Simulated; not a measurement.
# NiI2, a composed functional: a self-consistent calculation at fixed positions

Program: an electronic-structure code (development build), plane waves with its own PAW datasets. The cell is a known structure type with other elements put in, at an estimated volume. It was generated, and needn't be a real material.

## Input

Lengths are in Å, energies in eV and positions fractional. Keys for the starting density, mixing and convergence are left out.

```yaml
crystal:
  lattice:
    - [4.0713, 0.0, 0.0]
    - [-2.03565, 3.525855, 0.0]
    - [-2.03565, 1.175285, 6.685042]
  atoms:
    - { symbol: Ni, position: [0.0, 0.0, 0.0] }
    - { symbol: I, position: [0.255, 0.745, 0.765] }
    - { symbol: I, position: [0.745, 0.255, 0.235] }
kpoints:
  mp_grid: { grid: [5, 5, 3], shift: [0.5, 0.5, 0.5] }
magnetization:
  spin_polarized: false
scf:
  occupations: { method: fermi_dirac, width: 0.0309 }
  lower_state_search: "off"
hamiltonian:
  pseudopotentials: { kind: paw }
  xc: { exchange: { slater: 0.32, b88: 0.68 }, correlation: pbe }
basis:
  ecutwfc: 420
```

## Result

- Free energy: -20730.2083 eV per cell, -6910.0694 eV per atom (its zero depends on the PAW datasets)
- Energy extrapolated to zero smearing: -20730.1962 eV per cell
- Valence electrons: 52
- k-points at the start of the run: 24
- Spin: not polarised

Electrons near each atom are the smooth valence density's integral over a sphere (radii in Å: Ni 1.38, I 1.40). The spheres may overlap, only waves up to 11 Å⁻¹ are summed, and the values aren't ionic charges.

| Atom | Electrons |
|---|---|
| Ni 1 | 17.15 |
| I 2 | 14.98 |
| I 3 | 14.98 |

Long-wave Fourier components of the smooth valence density, as its integral over the cell times exp(-iG·r), in electrons:

| h k l | d, Å | Re | Im |
|---|---|---|---|
| 0 0 1 | 6.685 | 19.7 | 0.00 |
| 1 0 0 | 3.473 | 13.7 | 0.00 |
| 1 -1 -1 | 3.473 | 13.7 | 0.00 |
| 0 1 0 | 3.473 | 13.7 | 0.00 |
| 0 0 2 | 3.342 | -7.31 | 0.00 |
| 1 0 -1 | 3.326 | -7.67 | 0.00 |
| 1 -1 0 | 3.326 | -7.68 | 0.00 |
| 0 1 1 | 3.326 | -7.67 | 0.00 |
| 0 1 -1 | 2.884 | 32.5 | 0.00 |
| 1 0 1 | 2.884 | 32.5 | 0.00 |
| 1 -1 -2 | 2.884 | 32.6 | 0.00 |
| 0 1 2 | 2.648 | 9.86 | 0.00 |
| 1 0 -2 | 2.648 | 9.86 | 0.00 |
| 1 -1 1 | 2.648 | 9.86 | 0.00 |

This state isn't known to be the ground state.
